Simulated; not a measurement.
# ZnAu, a composed functional: a self-consistent calculation at fixed positions

Program: an electronic-structure code (development build), plane waves with its own PAW datasets. The cell is a known structure type with other elements put in, at an estimated volume. It was generated, and needn't be a real material.

## Input

Lengths are in Å, energies in eV and positions fractional. Keys for the starting density, mixing and convergence are left out.

```yaml
crystal:
  lattice:
    - [2.843352, 0.0, 0.0]
    - [0.0, 2.843352, 0.0]
    - [0.0, 0.0, 3.410032]
  atoms:
    - { symbol: Zn, position: [0.0, 0.0, 0.0] }
    - { symbol: Au, position: [0.5, 0.5, 0.5] }
kpoints:
  mp_grid: { grid: [4, 4, 4], shift: [0, 0, 0] }
magnetization:
  spin_polarized: false
scf:
  occupations: { method: fermi_dirac }
hamiltonian:
  pseudopotentials: { kind: paw }
  xc:
    exchange: hjs_pbesol
    correlation: pbesol
    exx: { coeff: 0.229, omega: 0.297 }
basis:
  ecutwfc: 420
```

## Result

The hybrid ran on the mesh above. Its free energy and density were then corrected to a 6×6×5 mesh, by adding the change that a PBEsol run showed between the two meshes.

- Free energy: -16334.2603 eV per cell, -8167.1302 eV per atom (its zero depends on the PAW datasets)
- Valence electrons: 31
- k-points at the start of the run: 18
- Spin: not polarised

Electrons near each atom are the smooth valence density's integral over a sphere (radii in Å: Zn 1.40, Au 1.40). The spheres may overlap, only waves up to 11 Å⁻¹ are summed, and the values aren't ionic charges.

| Atom | Electrons |
|---|---|
| Zn 1 | 11.61 |
| Au 2 | 18.20 |

Long-wave Fourier components of the smooth valence density, as its integral over the cell times exp(-iG·r), in electrons:

| h k l | d, Å | Re | Im |
|---|---|---|---|
| 0 0 1 | 3.410 | -3.95 | 0.00 |
| 0 1 0 | 2.843 | -2.96 | 0.00 |
| 1 0 0 | 2.843 | -2.96 | 0.00 |
| 0 1 1 | 2.184 | 14.9 | 0.00 |
| 0 1 -1 | 2.184 | 14.9 | 0.00 |
| 1 0 1 | 2.184 | 14.9 | 0.00 |
| 1 0 -1 | 2.184 | 14.9 | 0.00 |
| 1 1 0 | 2.011 | 13.5 | 0.00 |
| 1 -1 0 | 2.011 | 13.5 | 0.00 |
| 1 1 1 | 1.732 | 0.31 | 0.00 |
| 1 1 -1 | 1.732 | 0.31 | 0.00 |
| 1 -1 1 | 1.732 | 0.31 | 0.00 |
| 1 -1 -1 | 1.732 | 0.31 | 0.00 |
| 0 0 2 | 1.705 | 10.7 | 0.00 |

This state isn't known to be the ground state.
